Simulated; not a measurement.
# SmNi2Sn2, PBE +U: a self-consistent calculation at fixed positions

Program: an electronic-structure code (development build), plane waves with its own PAW datasets. The cell is strained, with displaced atoms. It was generated, and needn't be a real material.

## Input

Lengths are in Å, energies in eV and positions fractional. Keys for the starting density, mixing and convergence are left out.

```yaml
crystal:
  lattice:
    - [0.037052, 4.28545, -0.007339]
    - [4.57542, 0.037052, 0.000191]
    - [2.306016, 2.169683, -5.254415]
  atoms:
    - { symbol: Sm, position: [0.979433, 0.992071, 0.024081], spin: 5.0 }
    - { symbol: Ni, position: [0.751986, 0.264589, 0.500565], spin: -2.0 }
    - { symbol: Ni, position: [0.232412, 0.78031, 0.483136], spin: 2.0 }
    - { symbol: Sn, position: [0.384284, 0.376826, 0.241128] }
    - { symbol: Sn, position: [0.604743, 0.621459, 0.770415] }
kpoints:
  mp_grid: { grid: [5, 4, 4], shift: [0.0, 0.5, 0.0] }
magnetization:
  spin_polarized: true
scf:
  occupations: { method: fermi_dirac }
hamiltonian:
  pseudopotentials: { kind: paw }
  xc: pbe
  hubbard:
    projectors: all-electron-ortho-atomic
    sites: [{ species: Ni, l: d, u_eff: 6.03 }]
basis:
  ecutwfc: 420
```

## Result

- Free energy: -31969.1801 eV per cell, -6393.8360 eV per atom (its zero depends on the PAW datasets)
- Energy extrapolated to zero smearing: -31969.0447 eV per cell
- Valence electrons: 80
- k-points at the start of the run: 40
- Spin: collinear
- Total spin moment of the cell: about 5.7 μB

Electrons near each atom are the smooth valence density's integral over a sphere (radii in Å: Sm 1.40, Ni 1.38, Sn 1.40). The spheres may overlap, only waves up to 11 Å⁻¹ are summed, and the values aren't ionic charges. The spin moments are the program's own, from other spheres that don't overlap.

| Atom | Electrons | Spin moment, μB |
|---|---|---|
| Sm 1 | 13.71 | 5.60 |
| Ni 2 | 17.51 | -0.97 |
| Ni 3 | 17.51 | 0.95 |
| Sn 4 | 12.65 | -0.01 |
| Sn 5 | 12.57 | -0.01 |

Long-wave Fourier components of the smooth valence density, as its integral over the cell times exp(-iG·r), in electrons:

| h k l | d, Å | Re | Im |
|---|---|---|---|
| 0 0 1 | 5.251 | -17.8 | -3.66 |
| 0 1 0 | 4.194 | -2.09 | 0.27 |
| 0 1 1 | 4.194 | -4.28 | -0.68 |
| 1 0 1 | 3.972 | -6.78 | -0.56 |
| 1 0 0 | 3.963 | -2.73 | 0.97 |
| 1 1 1 | 3.154 | -1.72 | 1.45 |
| 1 -1 0 | 3.102 | -1.41 | -4.02 |
| 0 1 -1 | 2.780 | 14.8 | 2.56 |
| 0 1 2 | 2.780 | 15.1 | -2.55 |
| 1 0 2 | 2.715 | 21.6 | -1.07 |
| 1 0 -1 | 2.707 | 15.7 | 2.75 |
| 1 1 2 | 2.707 | 34.5 | -0.72 |
| 1 1 0 | 2.701 | 35.0 | -0.91 |
| 1 -1 1 | 2.673 | 32.5 | 5.49 |

This state isn't known to be the ground state. An open f shell has many self-consistent states, and a run often ends in a higher one.
